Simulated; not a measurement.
# NdGa2LuS2Na, a composed functional: a self-consistent calculation at fixed positions

Program: an electronic-structure code (development build), plane waves with its own PAW datasets. The cell is a stack of two films. It was generated, and needn't be a real material.

## Input

Lengths are in Å, energies in eV and positions fractional. Keys for the starting density, mixing and convergence are left out.

```yaml
crystal:
  lattice:
    - [6.347306, 0.054334, 0.045122]
    - [-1.303132, -3.919789, -0.006825]
    - [0.049376, -0.004061, 7.030623]
  atoms:
    - { symbol: Nd, position: [0.095596, 0.009861, 0.169673] }
    - { symbol: Ga, position: [0.686473, 0.287581, 0.132353] }
    - { symbol: Ga, position: [0.56809, 0.661322, 0.274461] }
    - { symbol: Lu, position: [0.001155, 0.701252, 0.648314] }
    - { symbol: S, position: [0.671481, 0.990925, 0.796257] }
    - { symbol: S, position: [0.209791, 0.2102, 0.532454] }
    - { symbol: Na, position: [0.383509, 0.294277, 0.867054] }
kpoints:
  mp_grid: { grid: [3, 5, 3], shift: [0.5, 0.5, 0.5] }
magnetization:
  spin_polarized: false
scf:
  occupations: { method: gaussian, width: 0.0844 }
  lower_state_search: standard
hamiltonian:
  pseudopotentials: { kind: paw }
  xc: { exchange: r2scan, correlation: pbe }
basis:
  ecutwfc: 500
```

## Result

- Free energy: -32965.4396 eV per cell, -4709.3485 eV per atom (its zero depends on the PAW datasets)
- Energy extrapolated to zero smearing: -32965.4008 eV per cell
- Valence electrons: 86
- k-points at the start of the run: 23
- Spin: not polarised

Electrons near each atom are the smooth valence density's integral over a sphere (radii in Å: Nd 1.40, Ga 1.40, Lu 1.40, S 1.32, Na 1.40). The spheres may overlap, only waves up to 11 Å⁻¹ are summed, and the values aren't ionic charges.

| Atom | Electrons |
|---|---|
| Nd 1 | 11.52 |
| Ga 2 | 12.20 |
| Ga 3 | 12.06 |
| Lu 4 | 22.92 |
| S 5 | 5.27 |
| S 6 | 5.63 |
| Na 7 | 8.50 |

Long-wave Fourier components of the smooth valence density, as its integral over the cell times exp(-iG·r), in electrons:

| h k l | d, Å | Re | Im |
|---|---|---|---|
| 0 0 1 | 7.030 | 0.33 | -0.50 |
| 1 0 0 | 6.006 | 9.06 | 3.44 |
| 1 0 1 | 4.598 | -6.97 | 21.8 |
| 1 0 -1 | 4.535 | -23.5 | -11.3 |
| 0 1 0 | 3.909 | -2.37 | 6.34 |
| 1 -1 0 | 3.904 | 9.97 | -23.8 |
| 0 0 2 | 3.515 | -20.3 | -23.8 |
| 1 -1 1 | 3.424 | 11.9 | -6.53 |
| 0 1 1 | 3.418 | -3.14 | -21.9 |
| 0 1 -1 | 3.414 | 12.7 | -17.1 |
| 1 -1 -1 | 3.402 | -11.3 | 10.9 |
| 1 0 2 | 3.052 | 8.60 | -32.6 |
| 1 0 -2 | 3.016 | -3.21 | 19.5 |
| 2 0 0 | 3.003 | 16.2 | -16.5 |

This state isn't known to be the ground state.
